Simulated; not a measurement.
# Cl6Au2, PBE: a self-consistent calculation at fixed positions

Program: an electronic-structure code (development build), plane waves with its own PAW datasets. The cell is a known structure type with other elements put in, at an estimated volume. It was generated, and needn't be a real material.

## Input

Lengths are in Å, energies in eV and positions fractional. Keys for the starting density, mixing and convergence are left out.

```yaml
crystal:
  lattice:
    - [3.371778, 5.827236, 0.0]
    - [3.371778, -5.827236, 0.0]
    - [2.250063, 0.0, -5.960916]
  atoms:
    - { symbol: Cl, position: [0.224, 0.224, 0.798] }
    - { symbol: Cl, position: [0.776, 0.776, 0.202] }
    - { symbol: Cl, position: [0.962, 0.6, 0.736] }
    - { symbol: Cl, position: [0.4, 0.038, 0.264] }
    - { symbol: Cl, position: [0.038, 0.4, 0.264] }
    - { symbol: Cl, position: [0.6, 0.962, 0.736] }
    - { symbol: Au, position: [0.175, 0.825, 0.0] }
    - { symbol: Au, position: [0.825, 0.175, 0.0] }
kpoints:
  mp_grid: { grid: [3, 3, 3], shift: [0.0, 0.0, 0.5] }
magnetization:
  spin_polarized: false
scf:
  occupations: { method: fermi_dirac, width: 0.0932 }
  lower_state_search: "off"
hamiltonian:
  pseudopotentials: { kind: paw }
  xc: pbe
basis:
  ecutwfc: 420
```

## Result

- Free energy: -32775.8937 eV per cell, -4096.9867 eV per atom (its zero depends on the PAW datasets)
- Energy extrapolated to zero smearing: -32775.7128 eV per cell
- Valence electrons: 80
- k-points at the start of the run: 10
- Spin: not polarised

Electrons near each atom are the smooth valence density's integral over a sphere (radii in Å: Cl 1.28, Au 1.40). The spheres may overlap, only waves up to 11 Å⁻¹ are summed, and the values aren't ionic charges.

| Atom | Electrons |
|---|---|
| Cl 1 | 6.07 |
| Cl 2 | 6.07 |
| Cl 3 | 6.05 |
| Cl 4 | 6.05 |
| Cl 5 | 6.05 |
| Cl 6 | 6.05 |
| Au 7 | 17.53 |
| Au 8 | 17.53 |

Long-wave Fourier components of the smooth valence density, as the integral over the cell of the density times exp(-iG·r), in electrons:

| h k l | d, Å | Re | Im |
|---|---|---|---|
| 0 0 1 | 5.961 | 34.3 | 0.00 |
| 1 -1 0 | 5.827 | -22.5 | 0.00 |
| 0 1 0 | 5.548 | 18.3 | 0.00 |
| 1 0 0 | 5.548 | 18.3 | 0.00 |
| 0 1 1 | 4.888 | 15.6 | 0.00 |
| 1 0 1 | 4.888 | 15.6 | 0.00 |
| 1 -1 1 | 4.167 | -12.9 | 0.00 |
| 1 -1 -1 | 4.167 | -12.9 | 0.00 |
| 0 1 -1 | 3.549 | 11.2 | 0.00 |
| 1 0 -1 | 3.549 | 11.2 | 0.00 |
| 1 1 1 | 3.314 | 20.6 | 0.00 |
| 1 -2 0 | 3.308 | -26.3 | 0.00 |
| 2 -1 0 | 3.308 | -26.3 | 0.00 |
| 1 1 0 | 3.155 | 3.62 | 0.00 |

This state isn't known to be the ground state.
